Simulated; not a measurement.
# F8Cs2As2, PBE: a self-consistent calculation at fixed positions

Program: an electronic-structure code (development build), plane waves with its own PAW datasets. The cell is a slab in vacuum. It was generated, and needn't be a real material.

## Input

Lengths are in Å, energies in eV and positions fractional. Keys for the starting density, mixing and convergence are left out.

```yaml
crystal:
  lattice:
    - [6.524514, 0.0, 0.0]
    - [-3.291092, -7.865543, 0.0]
    - [0.0, 0.0, 20.24902212]
  atoms:
    - { symbol: F, position: [0.515856, 0.704332, 0.58022664] }
    - { symbol: F, position: [0.421401, 0.286423, 0.46518875] }
    - { symbol: Cs, position: [0.094494, 0.792971, 0.54439618] }
    - { symbol: Cs, position: [0.885536, 0.211318, 0.42471723] }
    - { symbol: F, position: [0.505654, 0.873996, 0.45568256] }
    - { symbol: F, position: [0.514114, 0.128995, 0.56282488] }
    - { symbol: As, position: [0.542555, 0.691186, 0.4284442] }
    - { symbol: As, position: [0.439086, 0.295419, 0.55355898] }
    - { symbol: F, position: [0.851748, 0.83687, 0.43166949] }
    - { symbol: F, position: [0.154273, 0.171569, 0.55449499] }
    - { symbol: F, position: [0.25798, 0.59529, 0.41977336] }
    - { symbol: F, position: [0.750335, 0.425166, 0.54400165] }
kpoints:
  mp_grid: { grid: [3, 3, 1], shift: [0.5, 0.0, 0.0] }
magnetization:
  spin_polarized: false
scf:
  occupations: { method: fermi_dirac, width: 0.0126 }
  lower_state_search: "off"
hamiltonian:
  pseudopotentials: { kind: paw }
  xc: pbe
efield:
  axis: 3
  dipole_correction: true
  amplitude: 0.115
basis:
  ecutwfc: 420
```

## Result

- Free energy: -27523.2725 eV per cell, -2293.6060 eV per atom (its zero depends on the PAW datasets)
- Energy extrapolated to zero smearing: -27523.2725 eV per cell
- Valence electrons: 104
- k-points at the start of the run: 5
- Spin: not polarised

Electrons near each atom are the smooth valence density's integral over a sphere (radii in Å: F 0.96, Cs 1.40, As 1.40). The spheres may overlap, only waves up to 11 Å⁻¹ are summed, and the values aren't ionic charges.

| Atom | Electrons |
|---|---|
| F 1 | 6.52 |
| F 2 | 6.74 |
| Cs 3 | 6.69 |
| Cs 4 | 6.67 |
| F 5 | 6.73 |
| F 6 | 6.80 |
| As 7 | 14.94 |
| As 8 | 15.77 |
| F 9 | 6.69 |
| F 10 | 6.78 |
| F 11 | 6.76 |
| F 12 | 6.71 |

Long-wave Fourier components of the smooth valence density, as the integral over the cell of the density times exp(-iG·r), in electrons:

| h k l | d, Å | Re | Im |
|---|---|---|---|
| 0 0 1 | 20.249 | -95.3 | -2.30 |
| 0 0 2 | 10.124 | 71.6 | 3.14 |
| 0 1 0 | 7.865 | -4.18 | 0.12 |
| 0 1 1 | 7.332 | 14.0 | 2.05 |
| 0 1 -1 | 7.332 | -6.91 | -0.14 |
| 0 0 3 | 6.750 | -38.9 | -1.80 |
| 0 1 2 | 6.211 | -21.3 | -5.44 |
| 0 1 -2 | 6.211 | 17.4 | -2.14 |
| 1 -1 0 | 6.035 | 15.1 | 1.41 |
| 1 0 0 | 6.019 | -32.7 | -2.45 |
| 1 -1 1 | 5.783 | 0.75 | 0.40 |
| 1 -1 -1 | 5.783 | -28.6 | 0.48 |
| 1 0 1 | 5.769 | 34.0 | 0.21 |
| 1 0 -1 | 5.769 | 26.5 | 4.79 |

This state isn't known to be the ground state.
